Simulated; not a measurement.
# CdAg2O6, LDA: a self-consistent calculation at fixed positions

Program: an electronic-structure code (development build), plane waves with its own PAW datasets. The cell is a known structure type with other elements put in, at an estimated volume, with no exact symmetry. It was generated, and needn't be a real material.

## Input

Lengths are in Å, energies in eV and positions fractional. Keys for the starting density, mixing and convergence are left out.

```yaml
crystal:
  lattice:
    - [4.89936742, 0.0062405, -0.01043298]
    - [-2.4442793, 4.21233112, -0.00295444]
    - [-0.01051739, -0.00951148, 4.96566941]
  atoms:
    - { symbol: Cd, position: [0.002051, 0.002962, 0.999905] }
    - { symbol: Ag, position: [0.328456, 0.663032, 0.486974] }
    - { symbol: Ag, position: [0.662101, 0.330303, 0.503812] }
    - { symbol: O, position: [0.623262, 0.001337, 0.291481] }
    - { symbol: O, position: [0.006686, 0.626682, 0.299202] }
    - { symbol: O, position: [0.37612, 0.378977, 0.298966] }
    - { symbol: O, position: [0.000527, 0.3783, 0.711417] }
    - { symbol: O, position: [0.373357, 0.001642, 0.713039] }
    - { symbol: O, position: [0.620936, 0.6175, 0.714539] }
kpoints:
  mp_grid: { grid: [4, 4, 4], shift: [0.5, 0.5, 0.0] }
magnetization:
  spin_polarized: false
scf:
  occupations: { method: gaussian, width: 0.1463 }
  lower_state_search: "off"
hamiltonian:
  pseudopotentials: { kind: paw }
  xc: lda
basis:
  ecutwfc: 420
```

## Result

- Free energy: -26347.4335 eV per cell, -2927.4926 eV per atom (its zero depends on the PAW datasets)
- Energy extrapolated to zero smearing: -26347.4335 eV per cell
- Valence electrons: 94
- k-points at the start of the run: 32
- Spin: not polarised

Electrons near each atom are the smooth valence density's integral over a sphere (radii in Å: Cd 1.40, Ag 1.40, O 0.95). The spheres may overlap, only waves up to 11 Å⁻¹ are summed, and the values aren't ionic charges.

| Atom | Electrons |
|---|---|
| Cd 1 | 18.57 |
| Ag 2 | 20.33 |
| Ag 3 | 20.22 |
| O 4 | 5.73 |
| O 5 | 5.77 |
| O 6 | 5.79 |
| O 7 | 5.69 |
| O 8 | 5.68 |
| O 9 | 5.69 |

Long-wave Fourier components of the smooth valence density, as its integral over the cell times exp(-iG·r), in electrons:

| h k l | d, Å | Re | Im |
|---|---|---|---|
| 0 0 1 | 4.966 | -23.0 | -0.63 |
| 1 0 0 | 4.241 | -3.25 | -1.02 |
| 1 -1 0 | 4.231 | -3.30 | -0.15 |
| 0 1 0 | 4.215 | -3.48 | -0.67 |
| 1 0 -1 | 3.234 | 28.9 | 0.08 |
| 1 -1 -1 | 3.223 | 26.2 | -0.23 |
| 0 1 -1 | 3.220 | 26.8 | -0.04 |
| 1 -1 1 | 3.218 | 29.3 | 0.94 |
| 1 0 1 | 3.216 | 26.3 | 0.77 |
| 0 1 1 | 3.208 | 29.4 | 0.24 |
| 0 0 2 | 2.483 | 12.8 | 2.40 |
| 2 -1 0 | 2.450 | 21.4 | 0.79 |
| 1 1 0 | 2.440 | 22.0 | 0.92 |
| 1 -2 0 | 2.435 | 21.5 | -0.01 |

This state isn't known to be the ground state.
